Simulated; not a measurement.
# Ag4Al4Bi6, r2SCAN: a self-consistent calculation at fixed positions

Program: an electronic-structure code (development build), plane waves with its own PAW datasets. The cell is a known structure type with other elements put in, at an estimated volume. It was generated, and needn't be a real material.

## Input

Lengths are in Å, energies in eV and positions fractional. Keys for the starting density, mixing and convergence are left out.

```yaml
crystal:
  lattice:
    - [0.0, 3.932086, 0.0]
    - [8.982669, -1.966043, 0.0]
    - [-3.10929, 1.966043, -9.588249]
  atoms:
    - { symbol: Ag, position: [0.57516, 0.98286, 0.83254] }
    - { symbol: Ag, position: [0.42484, 0.01714, 0.16746] }
    - { symbol: Al, position: [0.07274, 0.61374, 0.46826] }
    - { symbol: Al, position: [0.92726, 0.38626, 0.53174] }
    - { symbol: Bi, position: [0.46514, 0.62346, 0.69318] }
    - { symbol: Bi, position: [0.53486, 0.37654, 0.30682] }
    - { symbol: Bi, position: [0.1689, 0.94798, 0.61018] }
    - { symbol: Bi, position: [0.8311, 0.05202, 0.38982] }
    - { symbol: Bi, position: [0.24622, 0.68896, 0.19652] }
    - { symbol: Bi, position: [0.75378, 0.31104, 0.80348] }
    - { symbol: Ag, position: [0.85877, 0.65994, 0.9424] }
    - { symbol: Ag, position: [0.14123, 0.34006, 0.0576] }
    - { symbol: Al, position: [0.65929, 0.73369, 0.41511] }
    - { symbol: Al, position: [0.34071, 0.26631, 0.58489] }
kpoints:
  mp_grid: { grid: [5, 2, 2], shift: [0.0, 0.0, 0.5] }
magnetization:
  spin_polarized: false
scf:
  occupations: { method: fermi_dirac }
  lower_state_search: "off"
hamiltonian:
  pseudopotentials: { kind: paw }
  xc: r2scan
basis:
  ecutwfc: 500
```

## Result

- Free energy: -107037.1244 eV per cell, -7645.5089 eV per atom (its zero depends on the PAW datasets)
- Energy extrapolated to zero smearing: -107037.0311 eV per cell
- Valence electrons: 178
- k-points at the start of the run: 10
- Spin: not polarised

Electrons near each atom are the smooth valence density's integral over a sphere (radii in Å: Ag 1.40, Al 1.40, Bi 1.40). The spheres may overlap, only waves up to 11 Å⁻¹ are summed, and the values aren't ionic charges.

| Atom | Electrons |
|---|---|
| Ag 1 | 17.95 |
| Ag 2 | 17.95 |
| Al 3 | 2.51 |
| Al 4 | 2.51 |
| Bi 5 | 12.86 |
| Bi 6 | 12.86 |
| Bi 7 | 12.90 |
| Bi 8 | 12.90 |
| Bi 9 | 12.86 |
| Bi 10 | 12.86 |
| Ag 11 | 17.91 |
| Ag 12 | 17.91 |
| Al 13 | 2.32 |
| Al 14 | 2.32 |

Long-wave Fourier components of the smooth valence density, as its integral over the cell times exp(-iG·r), in electrons:

| h k l | d, Å | Re | Im |
|---|---|---|---|
| 0 0 1 | 9.588 | 20.6 | 0.00 |
| 0 1 0 | 8.545 | 8.33 | 0.00 |
| 0 1 -1 | 7.660 | -2.00 | 0.00 |
| 0 1 1 | 5.581 | -22.1 | 0.00 |
| 0 1 -2 | 4.871 | -14.9 | 0.00 |
| 0 0 2 | 4.794 | -18.5 | 0.00 |
| 0 2 -1 | 4.445 | -14.8 | 0.00 |
| 0 2 0 | 4.272 | 16.7 | 0.00 |
| 0 2 -2 | 3.830 | -14.7 | 0.00 |
| 1 0 0 | 3.809 | -15.8 | 0.00 |
| 1 -1 1 | 3.809 | -15.8 | 0.00 |
| 0 1 2 | 3.720 | -3.53 | 0.00 |
| 1 0 1 | 3.709 | -19.2 | 0.00 |
| 1 -1 0 | 3.709 | -19.2 | 0.00 |

This state isn't known to be the ground state.
